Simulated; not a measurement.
# Rb2CuS4Au2, PBE: a self-consistent calculation at fixed positions

Program: an electronic-structure code (development build), plane waves with its own PAW datasets. The cell is a crystal's, with a point defect. It was generated, and needn't be a real material.

## Input

Lengths are in Å, energies in eV and positions fractional. Keys for the starting density, mixing and convergence are left out.

```yaml
crystal:
  lattice:
    - [-3.38964, 5.470582, -0.075988]
    - [3.260648, -0.169271, 6.635576]
    - [3.257724, 5.39282, -0.136558]
  atoms:
    - { symbol: Rb, position: [0.302721, 0.670169, 0.666339] }
    - { symbol: Rb, position: [0.649738, 0.315783, 0.3352] }
    - { symbol: Cu, position: [0.98381, 0.979584, 0.026971] }
    - { symbol: S, position: [0.286523, 0.242258, 0.038481] }
    - { symbol: S, position: [0.990686, 0.256812, 0.685296] }
    - { symbol: S, position: [0.723377, 0.767498, 0.933499] }
    - { symbol: S, position: [0.044264, 0.781168, 0.314385] }
    - { symbol: Au, position: [0.034544, 0.002186, 0.469659] }
    - { symbol: Au, position: [0.484536, 0.997095, 0.014058] }
kpoints:
  mp_grid: { grid: [4, 3, 4], shift: [0.0, 0.0, 0.5] }
magnetization:
  spin_polarized: false
scf:
  occupations: { method: fermi_dirac }
  lower_state_search: "off"
hamiltonian:
  pseudopotentials: { kind: paw }
  xc: pbe
total_charge: -1
basis:
  ecutwfc: 420
```

## Result

- Free energy: -43061.5715 eV per cell, -4784.6191 eV per atom (its zero depends on the PAW datasets)
- Energy extrapolated to zero smearing: -43061.5012 eV per cell
- Valence electrons: 100
- k-points at the start of the run: 24
- Spin: not polarised

Electrons near each atom are the smooth valence density's integral over a sphere (radii in Å: Rb 1.40, Cu 1.40, S 1.32, Au 1.40). The spheres may overlap, only waves up to 11 Å⁻¹ are summed, and the values aren't ionic charges.

| Atom | Electrons |
|---|---|
| Rb 1 | 7.47 |
| Rb 2 | 7.46 |
| Cu 3 | 18.55 |
| S 4 | 5.40 |
| S 5 | 5.29 |
| S 6 | 5.33 |
| S 7 | 5.86 |
| Au 8 | 18.25 |
| Au 9 | 17.93 |

Long-wave Fourier components of the smooth valence density, as its integral over the cell times exp(-iG·r), in electrons:

| h k l | d, Å | Re | Im |
|---|---|---|---|
| 0 1 0 | 6.661 | 46.8 | 1.89 |
| 1 0 1 | 5.427 | -11.8 | 1.45 |
| 1 -1 0 | 5.272 | 17.3 | -5.71 |
| 1 0 0 | 5.256 | 18.1 | -5.11 |
| 0 0 1 | 5.237 | 15.7 | -6.44 |
| 0 1 1 | 5.101 | 16.2 | -5.93 |
| 1 -1 1 | 4.291 | -18.4 | -2.87 |
| 1 1 1 | 4.129 | -18.9 | -1.47 |
| 0 1 -1 | 3.545 | 21.4 | 9.63 |
| 1 -2 0 | 3.517 | 20.4 | -5.91 |
| 1 1 0 | 3.503 | 19.4 | 0.94 |
| 0 2 1 | 3.421 | 22.0 | -1.66 |
| 0 2 0 | 3.331 | 22.1 | 5.37 |
| 1 -1 -1 | 3.322 | 12.2 | 5.44 |

This state isn't known to be the ground state.
